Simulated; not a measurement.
# La2S4, r2SCAN: a self-consistent calculation at fixed positions

Program: an electronic-structure code (development build), plane waves with its own PAW datasets. The cell is a known structure type with other elements put in, then strained and with its atoms displaced. It was generated, and needn't be a real material.

## Input

Lengths are in Å, energies in eV and positions fractional. Keys for the starting density, mixing and convergence are left out.

```yaml
crystal:
  lattice:
    - [0.067517, 3.842684, 3.995428]
    - [4.007074, 0.102513, 3.960432]
    - [4.088337, 3.888951, 0.02125]
  atoms:
    - { symbol: La, position: [0.009553, 0.006189, 0.972208] }
    - { symbol: La, position: [0.251405, 0.226916, 0.26678] }
    - { symbol: S, position: [0.62214, 0.643672, 0.623387] }
    - { symbol: S, position: [0.116166, 0.620519, 0.625256] }
    - { symbol: S, position: [0.63812, 0.60973, 0.139275] }
    - { symbol: S, position: [0.612582, 0.109537, 0.616293] }
kpoints:
  mp_grid: { grid: [4, 4, 4], shift: [0.5, 0.5, 0.5] }
magnetization:
  spin_polarized: false
scf:
  occupations: { method: methfessel_paxton, width: 0.0657 }
  lower_state_search: "off"
hamiltonian:
  pseudopotentials: { kind: paw }
  xc: r2scan
basis:
  ecutwfc: 500
```

## Result

- Free energy: -16155.7170 eV per cell, -2692.6195 eV per atom (its zero depends on the PAW datasets)
- Energy extrapolated to zero smearing: -16155.7166 eV per cell
- Valence electrons: 46
- k-points at the start of the run: 32
- Spin: not polarised

Electrons near each atom are the smooth valence density's integral over a sphere (radii in Å: La 1.40, S 1.32). The spheres may overlap, only waves up to 11 Å⁻¹ are summed, and the values aren't ionic charges.

| Atom | Electrons |
|---|---|
| La 1 | 8.25 |
| La 2 | 8.25 |
| S 3 | 5.28 |
| S 4 | 5.26 |
| S 5 | 5.27 |
| S 6 | 5.27 |

Long-wave Fourier components of the smooth valence density, as its integral over the cell times exp(-iG·r), in electrons:

| h k l | d, Å | Re | Im |
|---|---|---|---|
| 1 1 1 | 4.612 | 1.55 | 0.36 |
| 0 0 1 | 4.577 | -0.57 | 0.04 |
| 1 0 0 | 4.505 | 0.75 | -1.02 |
| 0 1 0 | 4.451 | 1.91 | -0.63 |
| 0 1 1 | 4.012 | -0.96 | 0.57 |
| 1 1 0 | 3.967 | -1.28 | -1.51 |
| 1 0 1 | 3.812 | 1.09 | 1.34 |
| 1 0 -1 | 2.826 | 6.84 | -0.54 |
| 1 1 2 | 2.817 | 6.69 | 2.00 |
| 1 2 1 | 2.815 | 7.08 | 0.77 |
| 2 1 1 | 2.769 | 6.55 | 0.26 |
| 0 1 -1 | 2.729 | 6.26 | -0.58 |
| 1 -1 0 | 2.712 | 6.31 | -0.71 |
| 1 2 2 | 2.432 | 4.99 | -4.35 |

This state isn't known to be the ground state.
